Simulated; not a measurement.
# CdAlC2O6, BLYP with spin-orbit coupling: a self-consistent calculation at fixed positions

Program: an electronic-structure code (development build), plane waves with its own PAW datasets. The cell is a known structure type with other elements put in, at an estimated volume. It was generated, and needn't be a real material.

## Input

Lengths are in Å, energies in eV and positions fractional. Keys for the starting density, mixing and convergence are left out.

```yaml
crystal:
  lattice:
    - [2.359402, 4.086601, 0.0]
    - [-2.359402, 4.086601, 0.0]
    - [0.0, -2.724401, 5.150155]
  atoms:
    - { symbol: Cd, position: [0.0, 0.0, 0.0] }
    - { symbol: Al, position: [0.5, 0.5, 0.5] }
    - { symbol: C, position: [0.2435, 0.2435, 0.7305] }
    - { symbol: C, position: [0.7565, 0.7565, 0.2695] }
    - { symbol: O, position: [0.7618, 0.7662, 0.8367] }
    - { symbol: O, position: [0.3087, 0.7618, 0.8367] }
    - { symbol: O, position: [0.7662, 0.3087, 0.8367] }
    - { symbol: O, position: [0.2382, 0.2338, 0.1633] }
    - { symbol: O, position: [0.6913, 0.2382, 0.1633] }
    - { symbol: O, position: [0.2338, 0.6913, 0.1633] }
kpoints:
  mp_grid: { grid: [5, 5, 4], shift: [0.0, 0.0, 0.0] }
magnetization:
  noncollinear: true
  spin_orbit: true
scf:
  occupations: { method: fermi_dirac }
hamiltonian:
  pseudopotentials: { kind: paw_fr }
  xc: blyp
basis:
  ecutwfc: 420
```

## Result

- Free energy: -12694.0848 eV per cell, -1269.4085 eV per atom (its zero depends on the PAW datasets)
- Energy extrapolated to zero smearing: -12694.0152 eV per cell
- Valence electrons: 67
- k-points at the start of the run: 51
- Spin: spinor wavefunctions, with every site's spin moment under 0.01 μB

Electrons near each atom are the smooth valence density's integral over a sphere (radii in Å: Cd 1.40, Al 1.40, C 1.06, O 0.95). The spheres may overlap, only waves up to 11 Å⁻¹ are summed, and the values aren't ionic charges.

| Atom | Electrons |
|---|---|
| Cd 1 | 23.14 |
| Al 2 | 2.02 |
| C 3 | 2.86 |
| C 4 | 2.86 |
| O 5 | 5.75 |
| O 6 | 5.75 |
| O 7 | 5.75 |
| O 8 | 5.75 |
| O 9 | 5.75 |
| O 10 | 5.75 |

Long-wave Fourier components of the smooth valence density, as its integral over the cell times exp(-iG·r), in electrons:

| h k l | d, Å | Re | Im |
|---|---|---|---|
| 0 0 1 | 5.150 | 31.6 | 0.00 |
| 0 1 0 | 3.951 | 12.7 | 0.00 |
| 1 0 0 | 3.951 | 12.7 | 0.00 |
| 1 1 -1 | 3.951 | 12.7 | 0.00 |
| 0 1 -1 | 3.612 | 18.3 | 0.00 |
| 1 0 -1 | 3.612 | 18.3 | 0.00 |
| 1 1 0 | 3.612 | 18.3 | 0.00 |
| 0 1 1 | 2.807 | 7.93 | 0.00 |
| 1 0 1 | 2.807 | 7.93 | 0.00 |
| 1 1 -2 | 2.807 | 7.92 | 0.00 |
| 0 0 2 | 2.575 | -2.46 | 0.00 |
| 0 1 -2 | 2.465 | 19.7 | 0.00 |
| 1 0 -2 | 2.465 | 19.7 | 0.00 |
| 1 1 1 | 2.465 | 19.7 | 0.00 |

A later search on this cell and these settings reached a lower state, so the state above isn't the ground state.
